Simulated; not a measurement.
# OH2, PBE0: a self-consistent calculation at fixed positions

Program: an electronic-structure code (development build), plane waves with its own PAW datasets. The system is an isolated atom, molecule or cluster in a periodic box.

## Input

Lengths are in Å, energies in eV and positions fractional. Keys for the starting density, mixing and convergence are left out.

```yaml
crystal:
  lattice:
    - [9.686491, 0.0, 0.0]
    - [0.0, 9.957801, 0.0]
    - [0.0, 0.0, 10.462468]
  atoms:
    - { symbol: O, position: [0.53081896, 0.471675, 0.477968633], spin: 1.0 }
    - { symbol: H, position: [0.46918104, 0.55087625, 0.444106821] }
    - { symbol: H, position: [0.476476948, 0.44912375, 0.555893179] }
kpoints:
  mp_grid: { grid: [1, 1, 1], shift: [0, 0, 0] }
magnetization:
  spin_polarized: true
scf:
  occupations: { method: fermi_dirac }
hamiltonian:
  pseudopotentials: { kind: paw }
  xc: pbe0
basis:
  ecutwfc: 420
total_charge: 1
```

## Result

- Free energy: -588.6786 eV per cell, -196.2262 eV per atom (its zero depends on the PAW datasets)
- Valence electrons: 7
- k-points at the start of the run: 1
- Spin: collinear
- Total spin moment of the cell: about 1.0 μB

Electrons near each atom are the smooth valence density's integral over a sphere (radii in Å: O 0.95, H 0.66). The spheres may overlap, only waves up to 11 Å⁻¹ are summed, and the values aren't ionic charges. The spin moments are the program's own, from other spheres that don't overlap.

| Atom | Electrons | Spin moment, μB |
|---|---|---|
| O 1 | 5.53 | 0.36 |
| H 2 | 0.80 | -0.01 |
| H 3 | 0.93 | -0.01 |

Long-wave Fourier components of the smooth valence density, as its integral over the cell times exp(-iG·r), in electrons:

| h k l | d, Å | Re | Im |
|---|---|---|---|
| 0 0 1 | 10.463 | -6.70 | -0.79 |
| 0 1 0 | 9.958 | -6.66 | -1.02 |
| 1 0 0 | 9.687 | -6.66 | 0.93 |
| 0 1 1 | 7.213 | 6.35 | 1.75 |
| 0 1 -1 | 7.213 | 6.41 | 0.23 |
| 1 0 1 | 7.108 | 6.53 | -0.15 |
| 1 0 -1 | 7.108 | 6.23 | -1.65 |
| 1 1 0 | 6.943 | 6.55 | 0.08 |
| 1 -1 0 | 6.943 | 6.13 | -1.86 |
| 1 1 1 | 5.785 | -6.39 | -0.83 |
| 1 1 -1 | 5.785 | -6.15 | 0.68 |
| 1 -1 1 | 5.785 | -6.05 | 1.11 |
| 1 -1 -1 | 5.785 | -5.70 | 2.47 |
| 0 0 2 | 5.231 | 5.89 | 1.44 |

This state isn't known to be the ground state.
